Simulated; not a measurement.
# Tm2In4, PBE: a self-consistent calculation at fixed positions

Program: an electronic-structure code (development build), plane waves with its own PAW datasets. The cell is a known structure type with other elements put in, then strained and with its atoms displaced. It was generated, and needn't be a real material.

## Input

Lengths are in Å, energies in eV and positions fractional. Keys for the starting density, mixing and convergence are left out.

```yaml
crystal:
  lattice:
    - [4.18128, 0.003474, 0.001778]
    - [2.08381, -8.211786, 0.019843]
    - [-0.001762, 0.00955, -4.110882]
  atoms:
    - { symbol: Tm, position: [0.122042, 0.799292, 0.726348] }
    - { symbol: Tm, position: [0.888093, 0.222401, 0.200217] }
    - { symbol: In, position: [0.717079, 0.491023, 0.769784] }
    - { symbol: In, position: [0.253446, 0.50143, 0.227305] }
    - { symbol: In, position: [0.429255, 0.132513, 0.771432] }
    - { symbol: In, position: [0.536478, 0.883357, 0.268741] }
kpoints:
  mp_grid: { grid: [5, 3, 5], shift: [0.0, 0.5, 0.0] }
magnetization:
  spin_polarized: false
scf:
  occupations: { method: fermi_dirac }
  lower_state_search: "off"
hamiltonian:
  pseudopotentials: { kind: paw }
  xc: pbe
basis:
  ecutwfc: 420
```

## Result

- Free energy: -48214.0569 eV per cell, -8035.6761 eV per atom (its zero depends on the PAW datasets)
- Energy extrapolated to zero smearing: -48213.6773 eV per cell
- Valence electrons: 98
- k-points at the start of the run: 38
- Spin: not polarised

Electrons near each atom are the smooth valence density's integral over a sphere (radii in Å: Tm 1.40, In 1.40). The spheres may overlap, only waves up to 11 Å⁻¹ are summed, and the values aren't ionic charges.

| Atom | Electrons |
|---|---|
| Tm 1 | 20.97 |
| Tm 2 | 21.03 |
| In 3 | 11.64 |
| In 4 | 11.64 |
| In 5 | 11.64 |
| In 6 | 11.63 |

Long-wave Fourier components of the smooth valence density, as its integral over the cell times exp(-iG·r), in electrons:

| h k l | d, Å | Re | Im |
|---|---|---|---|
| 0 1 0 | 8.213 | 3.37 | -2.12 |
| 0 0 1 | 4.111 | 5.63 | 0.67 |
| 0 2 0 | 4.107 | -13.2 | 5.32 |
| 1 0 0 | 4.054 | 7.20 | -2.98 |
| 1 1 0 | 4.051 | 15.8 | -3.73 |
| 0 1 -1 | 3.683 | 17.6 | -11.2 |
| 0 1 1 | 3.669 | -22.0 | -7.68 |
| 1 -1 0 | 3.326 | -21.5 | -1.60 |
| 1 2 0 | 3.321 | -19.7 | 1.47 |
| 0 2 -1 | 2.912 | -0.53 | -4.63 |
| 0 2 1 | 2.899 | -1.22 | -4.80 |
| 1 1 -1 | 2.888 | 10.4 | -6.64 |
| 1 0 1 | 2.887 | 12.2 | 2.88 |
| 1 0 -1 | 2.886 | -8.80 | 4.89 |

This state isn't known to be the ground state.
